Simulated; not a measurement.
# Li2Ga3Pd2, r2SCAN: a self-consistent calculation at fixed positions

Program: an electronic-structure code (development build), plane waves with its own PAW datasets. The cell is a crystal's, with a point defect. It was generated, and needn't be a real material.

## Input

Lengths are in Å, energies in eV and positions fractional. Keys for the starting density, mixing and convergence are left out.

```yaml
crystal:
  lattice:
    - [-3.040518, 0.03313, 2.959567]
    - [3.116377, 0.029686, 3.035427]
    - [-0.003443, 6.101026, 0.062816]
  atoms:
    - { symbol: Li, position: [0.014772, 0.002246, 0.009617] }
    - { symbol: Li, position: [0.521771, 0.470753, 0.497331] }
    - { symbol: Ga, position: [0.993316, 0.49291, 0.256243] }
    - { symbol: Ga, position: [0.000582, 0.521016, 0.747187] }
    - { symbol: Ga, position: [0.511543, 0.019149, 0.250626] }
    - { symbol: Pd, position: [0.000847, 0.02132, 0.49482] }
    - { symbol: Pd, position: [0.520269, 0.529229, 0.986938] }
kpoints:
  mp_grid: { grid: [4, 4, 3], shift: [0.5, 0.5, 0.0] }
magnetization:
  spin_polarized: false
scf:
  occupations: { method: fermi_dirac }
  lower_state_search: "off"
hamiltonian:
  pseudopotentials: { kind: paw }
  xc: r2scan
basis:
  ecutwfc: 500
```

## Result

- Free energy: -25755.3807 eV per cell, -3679.3401 eV per atom (its zero depends on the PAW datasets)
- Energy extrapolated to zero smearing: -25755.3420 eV per cell
- Valence electrons: 81
- k-points at the start of the run: 24
- Spin: not polarised

Electrons near each atom are the smooth valence density's integral over a sphere (radii in Å: Li 1.40, Ga 1.40, Pd 1.40). The spheres may overlap, only waves up to 11 Å⁻¹ are summed, and the values aren't ionic charges.

| Atom | Electrons |
|---|---|
| Li 1 | 2.89 |
| Li 2 | 2.96 |
| Ga 3 | 12.13 |
| Ga 4 | 12.08 |
| Ga 5 | 12.08 |
| Pd 6 | 17.41 |
| Pd 7 | 17.36 |

Long-wave Fourier components of the smooth valence density, as its integral over the cell times exp(-iG·r), in electrons:

| h k l | d, Å | Re | Im |
|---|---|---|---|
| 0 0 1 | 6.100 | -0.77 | -11.0 |
| 0 1 0 | 4.348 | -10.5 | -0.10 |
| 1 0 0 | 4.241 | 10.7 | 3.04 |
| 0 1 1 | 3.565 | -24.6 | -6.77 |
| 0 1 -1 | 3.518 | -18.0 | 15.7 |
| 1 0 1 | 3.508 | -21.4 | 9.40 |
| 1 0 -1 | 3.457 | -23.2 | -6.88 |
| 1 -1 0 | 3.078 | -0.20 | -0.17 |
| 0 0 2 | 3.050 | -0.37 | 3.02 |
| 1 1 0 | 2.996 | -0.63 | -3.12 |
| 1 -1 1 | 2.749 | 1.34 | 8.64 |
| 1 -1 -1 | 2.746 | -0.03 | -9.37 |
| 1 1 1 | 2.712 | 0.01 | 6.67 |
| 1 1 -1 | 2.667 | 0.13 | -10.6 |

This state isn't known to be the ground state.
